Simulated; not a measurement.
# Sb2Be2Na2, a composed functional: a self-consistent calculation at fixed positions

Program: an electronic-structure code (development build), plane waves with its own PAW datasets. The cell matches entry 7221254 of the Crystallography Open Database, at 1.021 times its volume per atom.

## Input

Lengths are in Å, energies in eV and positions fractional. Keys for the starting density, mixing and convergence are left out.

```yaml
crystal:
  lattice:
    - [4.172399, 0.0, 0.0]
    - [-2.086199, 3.613404, 0.0]
    - [0.0, 0.0, 9.38387]
  atoms:
    - { symbol: Sb, position: [0.3333, 0.6667, 0.25] }
    - { symbol: Sb, position: [0.6666, 0.3333, 0.75] }
    - { symbol: Be, position: [0.3333, 0.6667, 0.75] }
    - { symbol: Be, position: [0.6666, 0.3333, 0.25] }
    - { symbol: Na, position: [0.0, 0.0, 0.0] }
    - { symbol: Na, position: [0.0, 0.0, 0.5] }
kpoints:
  mp_grid: { grid: [5, 5, 2], shift: [0.0, 0.0, 0.5] }
magnetization:
  spin_polarized: false
scf:
  occupations: { method: fermi_dirac }
  lower_state_search: "off"
hamiltonian:
  pseudopotentials: { kind: paw }
  xc: { exchange: b88, correlation: lyp }
basis:
  ecutwfc: 420
```

## Result

- Free energy: -16168.7643 eV per cell, -2694.7941 eV per atom (its zero depends on the PAW datasets)
- Energy extrapolated to zero smearing: -16168.7639 eV per cell
- Valence electrons: 52
- k-points at the start of the run: 9
- Spin: not polarised

Electrons near each atom are the smooth valence density's integral over a sphere (radii in Å: Sb 1.40, Be 1.31, Na 1.40). The spheres may overlap, only waves up to 11 Å⁻¹ are summed, and the values aren't ionic charges.

| Atom | Electrons |
|---|---|
| Sb 1 | 13.35 |
| Sb 2 | 13.35 |
| Be 3 | 1.83 |
| Be 4 | 1.83 |
| Na 5 | 8.21 |
| Na 6 | 8.21 |

Long-wave Fourier components of the smooth valence density, as its integral over the cell times exp(-iG·r), in electrons:

| h k l | d, Å | Re | Im |
|---|---|---|---|
| 0 0 2 | 4.692 | -10.9 | 0.00 |
| 0 1 0 | 3.613 | 3.05 | 0.00 |
| 1 0 0 | 3.613 | 3.05 | 0.00 |
| 1 -1 0 | 3.613 | 3.05 | 0.00 |
| 0 1 1 | 3.372 | 15.8 | 0.00 |
| 0 1 -1 | 3.372 | -15.8 | 0.00 |
| 1 0 1 | 3.372 | -15.8 | 0.00 |
| 1 0 -1 | 3.372 | 15.8 | 0.00 |
| 1 -1 1 | 3.372 | 15.8 | 0.00 |
| 1 -1 -1 | 3.372 | -15.8 | 0.00 |
| 0 1 2 | 2.863 | 22.1 | 0.00 |
| 0 1 -2 | 2.863 | 22.1 | 0.00 |
| 1 0 2 | 2.863 | 22.1 | 0.00 |
| 1 0 -2 | 2.863 | 22.1 | 0.00 |

This state isn't known to be the ground state.
